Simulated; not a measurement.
# HfLi2F6, HSE06: a self-consistent calculation at fixed positions

Program: an electronic-structure code (development build), plane waves with its own PAW datasets. The cell is strained, with displaced atoms. It was generated, and needn't be a real material.

## Input

Lengths are in Å, energies in eV and positions fractional. Keys for the starting density, mixing and convergence are left out.

```yaml
crystal:
  lattice:
    - [2.530908, 4.348391, 0.018793]
    - [-2.498265, 4.329545, -0.047329]
    - [0.061737, -0.015383, 4.611049]
  atoms:
    - { symbol: Hf, position: [0.006599, 0.024644, 0.01131] }
    - { symbol: Li, position: [0.353286, 0.338396, 0.501666] }
    - { symbol: Li, position: [0.675734, 0.655759, 0.533738] }
    - { symbol: F, position: [0.009626, 0.321215, 0.282849] }
    - { symbol: F, position: [0.674234, 0.979793, 0.238634] }
    - { symbol: F, position: [0.327819, 0.676184, 0.261422] }
    - { symbol: F, position: [0.697306, 0.27478, 0.749985] }
    - { symbol: F, position: [0.32466, 0.013613, 0.754234] }
    - { symbol: F, position: [0.015438, 0.678044, 0.755722] }
kpoints:
  mp_grid: { grid: [3, 3, 2], shift: [0, 0, 0] }
magnetization:
  spin_polarized: false
scf:
  occupations: { method: fermi_dirac }
hamiltonian:
  pseudopotentials: { kind: paw }
  xc: hse06
basis:
  ecutwfc: 420
```

## Result

The hybrid ran on the mesh above. Its free energy and density were then corrected to a 4×4×4 mesh, by adding the change that a PBE run showed between the two meshes.

- Free energy: -20994.4814 eV per cell, -2332.7202 eV per atom (its zero depends on the PAW datasets)
- Valence electrons: 74
- k-points at the start of the run: 10
- Spin: not polarised

Electrons near each atom are the smooth valence density's integral over a sphere (radii in Å: Hf 1.40, Li 1.40, F 0.96). The spheres may overlap, only waves up to 11 Å⁻¹ are summed, and the values aren't ionic charges.

| Atom | Electrons |
|---|---|
| Hf 1 | 24.56 |
| Li 2 | 3.38 |
| Li 3 | 3.15 |
| F 4 | 6.83 |
| F 5 | 6.78 |
| F 6 | 6.79 |
| F 7 | 6.85 |
| F 8 | 6.81 |
| F 9 | 6.79 |

Long-wave Fourier components of the smooth valence density, as its integral over the cell times exp(-iG·r), in electrons:

| h k l | d, Å | Re | Im |
|---|---|---|---|
| 0 0 1 | 4.610 | 15.7 | -0.88 |
| 1 0 0 | 4.365 | 20.2 | -1.30 |
| 1 1 0 | 4.339 | 18.7 | -2.60 |
| 0 1 0 | 4.336 | 21.3 | -3.48 |
| 1 0 1 | 3.201 | 18.4 | -0.70 |
| 0 1 -1 | 3.201 | 19.6 | -1.91 |
| 1 1 -1 | 3.170 | 20.5 | -1.62 |
| 1 1 1 | 3.149 | 17.0 | -2.75 |
| 1 0 -1 | 3.139 | 19.0 | 0.22 |
| 0 1 1 | 3.118 | 21.8 | -1.61 |
| 2 1 0 | 2.515 | 4.46 | -3.67 |
| 1 -1 0 | 2.514 | 3.30 | 3.53 |
| 1 2 0 | 2.499 | 3.13 | -5.73 |
| 0 0 2 | 2.305 | -10.1 | -0.26 |

This state isn't known to be the ground state.
